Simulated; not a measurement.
# Br8Li4, PBE: a self-consistent calculation at fixed positions

Program: an electronic-structure code (development build), plane waves with its own PAW datasets. The cell is a known structure type with other elements put in, then strained and with its atoms displaced. It was generated, and needn't be a real material.

## Input

Lengths are in Å, energies in eV and positions fractional. Keys for the starting density, mixing and convergence are left out.

```yaml
crystal:
  lattice:
    - [7.421875, 0.061267, 0.165552]
    - [0.036689, 4.645115, -0.09321]
    - [0.198418, -0.186552, 9.438648]
  atoms:
    - { symbol: Br, position: [0.024534, 0.23667, 0.840636] }
    - { symbol: Br, position: [0.504465, 0.782781, 0.368958] }
    - { symbol: Br, position: [0.523502, 0.319382, 0.676798] }
    - { symbol: Br, position: [0.986613, 0.715439, 0.137387] }
    - { symbol: Li, position: [0.260704, 0.266163, 0.100923] }
    - { symbol: Li, position: [0.308548, 0.756744, 0.580751] }
    - { symbol: Li, position: [0.692355, 0.21881, 0.387113] }
    - { symbol: Li, position: [0.74973, 0.728566, 0.857293] }
    - { symbol: Br, position: [0.136705, 0.194459, 0.431632] }
    - { symbol: Br, position: [0.365136, 0.722218, 0.913899] }
    - { symbol: Br, position: [0.644223, 0.266293, 0.090375] }
    - { symbol: Br, position: [0.897191, 0.727837, 0.576839] }
kpoints:
  mp_grid: { grid: [3, 4, 2], shift: [0.0, 0.0, 0.0] }
magnetization:
  spin_polarized: false
scf:
  occupations: { method: methfessel_paxton, width: 0.2715 }
  lower_state_search: "off"
hamiltonian:
  pseudopotentials: { kind: paw }
  xc: pbe
basis:
  ecutwfc: 420
```

## Result

- Free energy: -23092.1471 eV per cell, -1924.3456 eV per atom (its zero depends on the PAW datasets)
- Energy extrapolated to zero smearing: -23092.1197 eV per cell
- Valence electrons: 68
- k-points at the start of the run: 14
- Spin: not polarised

Electrons near each atom are the smooth valence density's integral over a sphere (radii in Å: Br 1.40, Li 1.40). The spheres may overlap, only waves up to 11 Å⁻¹ are summed, and the values aren't ionic charges.

| Atom | Electrons |
|---|---|
| Br 1 | 5.90 |
| Br 2 | 6.03 |
| Br 3 | 5.95 |
| Br 4 | 5.88 |
| Li 5 | 2.29 |
| Li 6 | 2.48 |
| Li 7 | 2.41 |
| Li 8 | 2.28 |
| Br 9 | 5.89 |
| Br 10 | 5.90 |
| Br 11 | 5.93 |
| Br 12 | 5.88 |

Long-wave Fourier components of the smooth valence density, as its integral over the cell times exp(-iG·r), in electrons:

| h k l | d, Å | Re | Im |
|---|---|---|---|
| 0 0 1 | 9.426 | -0.72 | 1.78 |
| 1 0 0 | 7.416 | -1.02 | -0.05 |
| 1 0 1 | 5.957 | 1.82 | 0.58 |
| 1 0 -1 | 5.708 | -0.07 | -0.10 |
| 0 0 2 | 4.713 | 5.85 | 0.51 |
| 0 1 0 | 4.642 | -2.05 | 0.48 |
| 0 1 -1 | 4.232 | -3.26 | 1.14 |
| 0 1 1 | 4.099 | -2.46 | -4.21 |
| 1 0 2 | 4.059 | 5.63 | -4.77 |
| 1 1 0 | 3.966 | 1.49 | -1.05 |
| 1 -1 0 | 3.904 | 1.23 | -1.56 |
| 1 0 -2 | 3.901 | -3.06 | -0.74 |
| 2 0 0 | 3.708 | 7.68 | -1.75 |
| 1 -1 1 | 3.682 | -4.42 | 3.26 |

This state isn't known to be the ground state.
